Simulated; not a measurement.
# N2CaC, a composed functional: a self-consistent calculation at fixed positions

Program: an electronic-structure code (development build), plane waves with its own PAW datasets. The cell is strained, with displaced atoms. It was generated, and needn't be a real material.

## Input

Lengths are in Å, energies in eV and positions fractional. Keys for the starting density, mixing and convergence are left out.

```yaml
crystal:
  lattice:
    - [1.322914, -3.528788, 0.011625]
    - [-0.039195, 1.993356, -3.087679]
    - [4.250377, 3.491377, 0.03267]
  atoms:
    - { symbol: "N", position: [0.424366, 0.584164, 0.264144] }
    - { symbol: "N", position: [0.595311, 0.438406, 0.736987] }
    - { symbol: Ca, position: [0.000678, 0.006324, 0.999758] }
    - { symbol: C, position: [0.50635, 0.506418, 0.503445] }
kpoints:
  mp_grid: { grid: [4, 4, 2], shift: [0, 0, 0] }
magnetization:
  spin_polarized: false
scf:
  occupations: { method: fermi_dirac }
hamiltonian:
  pseudopotentials: { kind: paw }
  xc:
    exchange: pbe
    correlation: pbe
    exx: { coeff: 0.235, omega: 0.199 }
basis:
  ecutwfc: 420
```

## Result

The hybrid ran on the mesh above. Its free energy and density were then corrected to a 6×6×4 mesh, by adding the change that a PBE run showed between the two meshes.

- Free energy: -2839.7029 eV per cell, -709.9257 eV per atom (its zero depends on the PAW datasets)
- Valence electrons: 24
- k-points at the start of the run: 20
- Spin: not polarised

Electrons near each atom are the smooth valence density's integral over a sphere (radii in Å: N 1.02, Ca 1.40, C 1.06). The spheres may overlap, only waves up to 11 Å⁻¹ are summed, and the values aren't ionic charges.

| Atom | Electrons |
|---|---|
| N 1 | 5.38 |
| N 2 | 5.45 |
| Ca 3 | 8.42 |
| C 4 | 5.39 |

Long-wave Fourier components of the smooth valence density, as the integral over the cell of the density times exp(-iG·r), in electrons:

| h k l | d, Å | Re | Im |
|---|---|---|---|
| 0 0 1 | 5.097 | 3.87 | 0.06 |
| 1 0 0 | 3.174 | -2.69 | 0.46 |
| 1 -1 -1 | 3.155 | -2.86 | 0.06 |
| 0 1 0 | 3.087 | -2.88 | 0.32 |
| 1 -1 0 | 3.000 | 11.6 | 0.23 |
| 1 0 -1 | 2.957 | 11.7 | -0.30 |
| 0 1 1 | 2.916 | 11.1 | -0.61 |
| 0 0 2 | 2.549 | 0.54 | -0.02 |
| 1 0 1 | 2.491 | 3.83 | 0.04 |
| 1 -1 -2 | 2.449 | 4.00 | 0.20 |
| 0 1 -1 | 2.430 | 4.16 | -0.07 |
| 1 -1 1 | 2.243 | 6.89 | 0.23 |
| 1 0 -2 | 2.200 | 6.56 | -0.26 |
| 0 1 2 | 2.196 | 6.78 | -0.33 |

This state isn't known to be the ground state.
